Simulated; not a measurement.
# Cl6Ag4KCo, r2SCAN +U: a self-consistent calculation at fixed positions

Program: an electronic-structure code (development build), plane waves with its own PAW datasets. The cell is a crystal's, with a point defect. It was generated, and needn't be a real material.

## Input

Lengths are in Å, energies in eV and positions fractional. Keys for the starting density, mixing and convergence are left out.

```yaml
crystal:
  lattice:
    - [4.660515, 5.876397, 0.11527]
    - [4.709853, -5.915809, -0.079802]
    - [-0.020967, -0.092117, -5.551575]
  atoms:
    - { symbol: Cl, position: [0.614813, 0.821633, 0.745372] }
    - { symbol: Cl, position: [0.39094, 0.177251, 0.257384] }
    - { symbol: Cl, position: [0.8248, 0.614491, 0.249158] }
    - { symbol: Cl, position: [0.186105, 0.390915, 0.757523] }
    - { symbol: Ag, position: [0.839489, 0.833163, 0.008569] }
    - { symbol: Ag, position: [0.159801, 0.156659, 0.496941] }
    - { symbol: Ag, position: [0.168627, 0.173746, 0.989725] }
    - { symbol: Ag, position: [0.843909, 0.83285, 0.487623] }
    - { symbol: K, position: [0.689651, 0.312321, 0.751998] }
    - { symbol: Co, position: [0.320985, 0.687184, 0.248821] }
    - { symbol: Cl, position: [0.126922, 0.882873, 0.746248] }
    - { symbol: Cl, position: [0.871642, 0.103572, 0.242966] }
kpoints:
  mp_grid: { grid: [3, 3, 3], shift: [0.5, 0.5, 0.5] }
magnetization:
  spin_polarized: false
scf:
  occupations: { method: fermi_dirac, width: 0.0449 }
  lower_state_search: "off"
hamiltonian:
  pseudopotentials: { kind: paw }
  xc: r2scan
  hubbard:
    projectors: all-electron-ortho-atomic
    sites: [{ species: Co, l: d, u_eff: 2.7 }]
basis:
  ecutwfc: 500
```

## Result

- Free energy: -43587.8633 eV per cell, -3632.3219 eV per atom (its zero depends on the PAW datasets)
- Energy extrapolated to zero smearing: -43587.8633 eV per cell
- Valence electrons: 144
- k-points at the start of the run: 14
- Spin: not polarised

Electrons near each atom are the smooth valence density's integral over a sphere (radii in Å: Cl 1.28, Ag 1.40, K 1.40, Co 1.39). The spheres may overlap, only waves up to 11 Å⁻¹ are summed, and the values aren't ionic charges.

| Atom | Electrons |
|---|---|
| Cl 1 | 6.47 |
| Cl 2 | 6.51 |
| Cl 3 | 6.68 |
| Cl 4 | 6.60 |
| Ag 5 | 18.70 |
| Ag 6 | 18.51 |
| Ag 7 | 18.69 |
| Ag 8 | 18.64 |
| K 9 | 7.76 |
| Co 10 | 15.59 |
| Cl 11 | 6.35 |
| Cl 12 | 6.40 |

Eigenvalues of the Hubbard occupation matrices (for one spin):

- Co 10 3d: 0.01 0.99 0.99 1.00 1.00

Long-wave Fourier components of the smooth valence density, as its integral over the cell times exp(-iG·r), in electrons:

| h k l | d, Å | Re | Im |
|---|---|---|---|
| 0 1 0 | 7.366 | 31.8 | 8.26 |
| 1 0 0 | 7.304 | 31.8 | -7.69 |
| 1 -1 0 | 5.894 | 58.7 | 4.51 |
| 0 0 1 | 5.549 | 0.16 | -9.47 |
| 1 1 0 | 4.685 | -17.2 | 0.77 |
| 1 0 -1 | 4.476 | 5.77 | -2.90 |
| 0 1 1 | 4.464 | 10.7 | 0.88 |
| 0 1 -1 | 4.401 | -14.2 | -2.98 |
| 1 0 1 | 4.363 | -7.28 | 2.80 |
| 1 -1 -1 | 4.109 | -5.56 | -1.75 |
| 1 -1 1 | 3.975 | 5.39 | 5.47 |
| 0 2 0 | 3.683 | -44.3 | -5.65 |
| 2 0 0 | 3.652 | -42.3 | 7.86 |
| 1 -2 0 | 3.635 | 41.3 | 1.45 |

This state isn't known to be the ground state.
